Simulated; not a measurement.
# N8, a composed functional: a self-consistent calculation at fixed positions

Program: an electronic-structure code (development build), plane waves with its own PAW datasets. The cell is strained, with displaced atoms. It was generated, and needn't be a real material.

## Input

Lengths are in Å, energies in eV and positions fractional. Keys for the starting density, mixing and convergence are left out.

```yaml
crystal:
  lattice:
    - [5.71319057, -0.02762771, 0.00227395]
    - [-0.02762771, 5.7739533, 0.02873512]
    - [0.00227395, 0.02873512, 5.78371479]
  atoms:
    - { symbol: "N", position: [0.06143712, 0.06301771, 0.04031909] }
    - { symbol: "N", position: [0.45084731, 0.95169094, 0.53978271] }
    - { symbol: "N", position: [0.57831908, 0.43412257, 0.96375785] }
    - { symbol: "N", position: [0.95000587, 0.53692924, 0.43626596] }
    - { symbol: "N", position: [0.95201745, 0.96170243, 0.94062799] }
    - { symbol: "N", position: [0.5468416, 0.04922047, 0.4315699] }
    - { symbol: "N", position: [0.45467147, 0.54812937, 0.0310149] }
    - { symbol: "N", position: [0.05230883, 0.43532853, 0.54159485] }
kpoints:
  mp_grid: { grid: [2, 2, 2], shift: [0, 0, 0] }
magnetization:
  spin_polarized: false
scf:
  occupations: { method: fermi_dirac }
hamiltonian:
  pseudopotentials: { kind: paw }
  xc:
    exchange: pbe
    correlation: pbe
    exx: { coeff: 0.214, omega: 0.321 }
basis:
  ecutwfc: 420
```

## Result

The hybrid ran on the mesh above. Its free energy and density were then corrected to a 3×3×3 mesh, by adding the change that a PBE run showed between the two meshes.

- Free energy: -3069.1877 eV per cell, -383.6485 eV per atom (its zero depends on the PAW datasets)
- Valence electrons: 40
- k-points at the start of the run: 8
- Spin: not polarised

Electrons near each atom are the smooth valence density's integral over a sphere (radii in Å: N 1.02). The spheres may overlap, only waves up to 11 Å⁻¹ are summed, and the values aren't ionic charges.

| Atom | Electrons |
|---|---|
| N 1 | 5.80 |
| N 2 | 5.95 |
| N 3 | 5.74 |
| N 4 | 5.82 |
| N 5 | 5.80 |
| N 6 | 5.95 |
| N 7 | 5.74 |
| N 8 | 5.82 |

Long-wave Fourier components of the smooth valence density, as its integral over the cell times exp(-iG·r), in electrons:

| h k l | d, Å | Re | Im |
|---|---|---|---|
| 0 0 1 | 5.784 | 0.43 | -0.68 |
| 0 1 0 | 5.774 | 0.20 | -1.86 |
| 1 0 0 | 5.713 | 0.13 | 0.37 |
| 0 1 1 | 4.106 | -0.36 | -0.04 |
| 1 -1 0 | 4.081 | -0.64 | -0.11 |
| 1 0 1 | 4.066 | 0.14 | 1.17 |
| 0 1 -1 | 4.066 | 0.04 | -0.71 |
| 1 0 -1 | 4.063 | -0.20 | 0.06 |
| 1 1 0 | 4.042 | -0.32 | -1.76 |
| 1 -1 -1 | 3.344 | 23.9 | -2.47 |
| 1 1 1 | 3.325 | 24.0 | 1.19 |
| 1 -1 1 | 3.324 | 22.9 | 0.35 |
| 1 1 -1 | 3.301 | 23.8 | -1.88 |
| 0 0 2 | 2.892 | 20.4 | 2.34 |

This state isn't known to be the ground state.
